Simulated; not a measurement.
# La4PdO7, PBE: a self-consistent calculation at fixed positions

Program: an electronic-structure code (development build), plane waves with its own PAW datasets. The cell is disordered. It was generated, and needn't be a real material.

## Input

Lengths are in Å, energies in eV and positions fractional. Keys for the starting density, mixing and convergence are left out.

```yaml
crystal:
  lattice:
    - [6.399787, 0.5018, 1.097497]
    - [-0.909619, 5.896191, 0.8656]
    - [-0.851972, -0.147109, 5.373089]
  atoms:
    - { symbol: La, position: [0.953404, 0.118745, 0.197022] }
    - { symbol: La, position: [0.605194, 0.162058, 0.668979] }
    - { symbol: La, position: [0.876963, 0.664011, 0.65631] }
    - { symbol: La, position: [0.207228, 0.634766, 0.162218] }
    - { symbol: Pd, position: [0.647891, 0.488901, 0.140718] }
    - { symbol: O, position: [0.457451, 0.185573, 0.120826] }
    - { symbol: O, position: [0.23979, 0.213526, 0.840073] }
    - { symbol: O, position: [0.434248, 0.942616, 0.331539] }
    - { symbol: O, position: [0.70461, 0.843334, 0.009212] }
    - { symbol: O, position: [0.113599, 0.959712, 0.823512] }
    - { symbol: O, position: [0.306055, 0.241066, 0.366801] }
    - { symbol: O, position: [0.477613, 0.754964, 0.815978] }
kpoints:
  mp_grid: { grid: [3, 3, 4], shift: [0.5, 0.5, 0.5] }
magnetization:
  spin_polarized: false
scf:
  occupations: { method: fermi_dirac }
  lower_state_search: "off"
hamiltonian:
  pseudopotentials: { kind: paw }
  xc: pbe
basis:
  ecutwfc: 420
```

## Result

- Free energy: -35936.8640 eV per cell, -2994.7387 eV per atom (its zero depends on the PAW datasets)
- Energy extrapolated to zero smearing: -35936.6791 eV per cell
- Valence electrons: 104
- k-points at the start of the run: 18
- Spin: not polarised

Electrons near each atom are the smooth valence density's integral over a sphere (radii in Å: La 1.40, Pd 1.40, O 0.95). The spheres may overlap, only waves up to 11 Å⁻¹ are summed, and the values aren't ionic charges.

| Atom | Electrons |
|---|---|
| La 1 | 8.25 |
| La 2 | 8.20 |
| La 3 | 8.27 |
| La 4 | 8.22 |
| Pd 5 | 17.27 |
| O 6 | 5.43 |
| O 7 | 5.41 |
| O 8 | 5.43 |
| O 9 | 5.52 |
| O 10 | 5.49 |
| O 11 | 5.49 |
| O 12 | 5.44 |

Long-wave Fourier components of the smooth valence density, as its integral over the cell times exp(-iG·r), in electrons:

| h k l | d, Å | Re | Im |
|---|---|---|---|
| 1 0 0 | 6.504 | -15.1 | 4.64 |
| 0 1 0 | 5.962 | 2.51 | -2.87 |
| 0 0 1 | 5.389 | 19.1 | -11.0 |
| 1 -1 0 | 4.510 | 10.2 | -15.9 |
| 0 1 1 | 4.308 | -12.5 | 13.8 |
| 1 1 0 | 4.288 | -3.54 | -6.19 |
| 1 0 1 | 4.185 | -3.54 | 11.1 |
| 1 0 -1 | 4.114 | -4.91 | -2.59 |
| 0 1 -1 | 3.746 | 2.69 | -6.21 |
| 1 -1 -1 | 3.630 | 11.3 | 1.17 |
| 1 1 1 | 3.555 | 5.19 | -14.5 |
| 1 -1 1 | 3.310 | 7.59 | 0.33 |
| 2 0 0 | 3.252 | -2.34 | -8.92 |
| 1 1 -1 | 3.186 | 10.5 | 0.32 |

This state isn't known to be the ground state.
